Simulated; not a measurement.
# S4Mo2Na2, PBE: a self-consistent calculation at fixed positions

Program: an electronic-structure code (development build), plane waves with its own PAW datasets. The cell is a known structure type with other elements put in, at an estimated volume. It was generated, and needn't be a real material.

## Input

Lengths are in Å, energies in eV and positions fractional. Keys for the starting density, mixing and convergence are left out.

```yaml
crystal:
  lattice:
    - [1.692619, 2.931701, 0.0]
    - [-1.692619, 2.931701, 0.0]
    - [0.0, 0.0, 14.602991]
  atoms:
    - { symbol: S, position: [0.3333, 0.3334, 0.142] }
    - { symbol: S, position: [0.6666, 0.6667, 0.642] }
    - { symbol: S, position: [0.3333, 0.3334, 0.358] }
    - { symbol: S, position: [0.6667, 0.6667, 0.858] }
    - { symbol: Mo, position: [0.0, 0.0, 0.25] }
    - { symbol: Mo, position: [0.0, 0.0, 0.75] }
    - { symbol: Na, position: [0.0, 0.0, 0.0] }
    - { symbol: Na, position: [0.0, 0.0, 0.5] }
kpoints:
  mp_grid: { grid: [6, 6, 2], shift: [0.0, 0.0, 0.5] }
magnetization:
  spin_polarized: true
  magnetic_field: -201.39
scf:
  occupations: { method: fermi_dirac }
hamiltonian:
  pseudopotentials: { kind: paw }
  xc: pbe
basis:
  ecutwfc: 420
```

## Result

- Free energy: -16498.9032 eV per cell, -2062.3629 eV per atom (its zero depends on the PAW datasets)
- Energy extrapolated to zero smearing: -16498.7924 eV per cell
- Valence electrons: 70
- k-points at the start of the run: 21
- Spin: collinear
- Total spin moment of the cell: about -0.6 μB

Electrons near each atom are the smooth valence density's integral over a sphere (radii in Å: S 1.32, Mo 1.40, Na 1.40). The spheres may overlap, only waves up to 11 Å⁻¹ are summed, and the values aren't ionic charges. The spin moments are the program's own, from other spheres that don't overlap.

| Atom | Electrons | Spin moment, μB |
|---|---|---|
| S 1 | 5.44 | -0.01 |
| S 2 | 5.44 | -0.01 |
| S 3 | 5.44 | -0.01 |
| S 4 | 5.44 | -0.01 |
| Mo 5 | 12.58 | -0.20 |
| Mo 6 | 12.58 | -0.20 |
| Na 7 | 8.35 | -0.01 |
| Na 8 | 8.35 | -0.01 |

Long-wave Fourier components of the smooth valence density, as its integral over the cell times exp(-iG·r), in electrons:

| h k l | d, Å | Re | Im |
|---|---|---|---|
| 0 0 2 | 7.301 | -12.7 | 0.00 |
| 0 0 4 | 3.651 | 19.9 | 0.00 |
| 0 1 0 | 2.932 | 23.1 | 0.00 |
| 1 0 0 | 2.932 | 23.1 | 0.00 |
| 1 1 0 | 2.932 | 23.1 | 0.00 |
| 0 1 1 | 2.874 | -6.53 | 0.00 |
| 0 1 -1 | 2.874 | 6.53 | 0.00 |
| 1 1 1 | 2.874 | 6.53 | 0.00 |
| 1 1 -1 | 2.874 | -6.53 | 0.00 |
| 1 0 1 | 2.874 | -6.53 | 0.00 |
| 1 0 -1 | 2.874 | 6.53 | 0.00 |
| 0 1 2 | 2.721 | -0.07 | 0.00 |
| 0 1 -2 | 2.721 | -0.07 | 0.00 |
| 1 0 2 | 2.721 | -0.07 | 0.00 |

This state isn't known to be the ground state.
